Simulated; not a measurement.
# Pd2O2K6, PBE: a self-consistent calculation at fixed positions

Program: an electronic-structure code (development build), plane waves with its own PAW datasets. The cell is a known structure type with other elements put in, then strained and with its atoms displaced. It was generated, and needn't be a real material.

## Input

Lengths are in Å, energies in eV and positions fractional. Keys for the starting density, mixing and convergence are left out.

```yaml
crystal:
  lattice:
    - [7.559355, -0.024687, 0.007853]
    - [-3.801057, 6.53076, -0.008111]
    - [0.007081, -0.004357, 6.778513]
  atoms:
    - { symbol: Pd, position: [0.652646, 0.324641, 0.228919] }
    - { symbol: Pd, position: [0.353747, 0.667887, 0.75936] }
    - { symbol: O, position: [0.014987, 0.043157, 0.01486] }
    - { symbol: O, position: [0.032135, 0.026934, 0.521185] }
    - { symbol: K, position: [0.129119, 0.306756, 0.265271] }
    - { symbol: K, position: [0.825984, 0.166593, 0.777836] }
    - { symbol: K, position: [0.692274, 0.84052, 0.314191] }
    - { symbol: K, position: [0.86022, 0.725897, 0.755542] }
    - { symbol: K, position: [0.120357, 0.81503, 0.273698] }
    - { symbol: K, position: [0.293812, 0.141661, 0.730193] }
kpoints:
  mp_grid: { grid: [3, 3, 3], shift: [0.0, 0.0, 0.0] }
magnetization:
  spin_polarized: false
scf:
  occupations: { method: fermi_dirac, width: 0.0227 }
  lower_state_search: "off"
hamiltonian:
  pseudopotentials: { kind: paw }
  xc: pbe
basis:
  ecutwfc: 420
```

## Result

- Free energy: -24304.9211 eV per cell, -2430.4921 eV per atom (its zero depends on the PAW datasets)
- Energy extrapolated to zero smearing: -24304.9028 eV per cell
- Valence electrons: 102
- k-points at the start of the run: 14
- Spin: not polarised

Electrons near each atom are the smooth valence density's integral over a sphere (radii in Å: Pd 1.40, O 0.95, K 1.40). The spheres may overlap, only waves up to 11 Å⁻¹ are summed, and the values aren't ionic charges.

| Atom | Electrons |
|---|---|
| Pd 1 | 17.05 |
| Pd 2 | 17.05 |
| O 3 | 5.47 |
| O 4 | 5.56 |
| K 5 | 7.92 |
| K 6 | 7.85 |
| K 7 | 7.85 |
| K 8 | 7.88 |
| K 9 | 7.85 |
| K 10 | 7.98 |

Long-wave Fourier components of the smooth valence density, as its integral over the cell times exp(-iG·r), in electrons:

| h k l | d, Å | Re | Im |
|---|---|---|---|
| 0 0 1 | 6.779 | -1.06 | 0.94 |
| 1 -1 0 | 6.558 | 8.45 | 1.79 |
| 1 0 0 | 6.521 | 6.86 | 0.25 |
| 0 1 0 | 6.518 | 8.15 | -1.76 |
| 1 -1 1 | 4.719 | -21.1 | 1.71 |
| 1 -1 -1 | 4.707 | 13.4 | -1.81 |
| 1 0 1 | 4.702 | 15.1 | 0.10 |
| 0 1 -1 | 4.701 | 14.1 | -6.77 |
| 1 0 -1 | 4.697 | -16.9 | 4.42 |
| 0 1 1 | 4.695 | -20.1 | -1.76 |
| 2 -1 0 | 3.780 | 26.1 | -4.11 |
| 1 -2 0 | 3.778 | 26.2 | -2.99 |
| 1 1 0 | 3.757 | 26.2 | -1.48 |
| 0 0 2 | 3.389 | -46.2 | 3.57 |

This state isn't known to be the ground state.
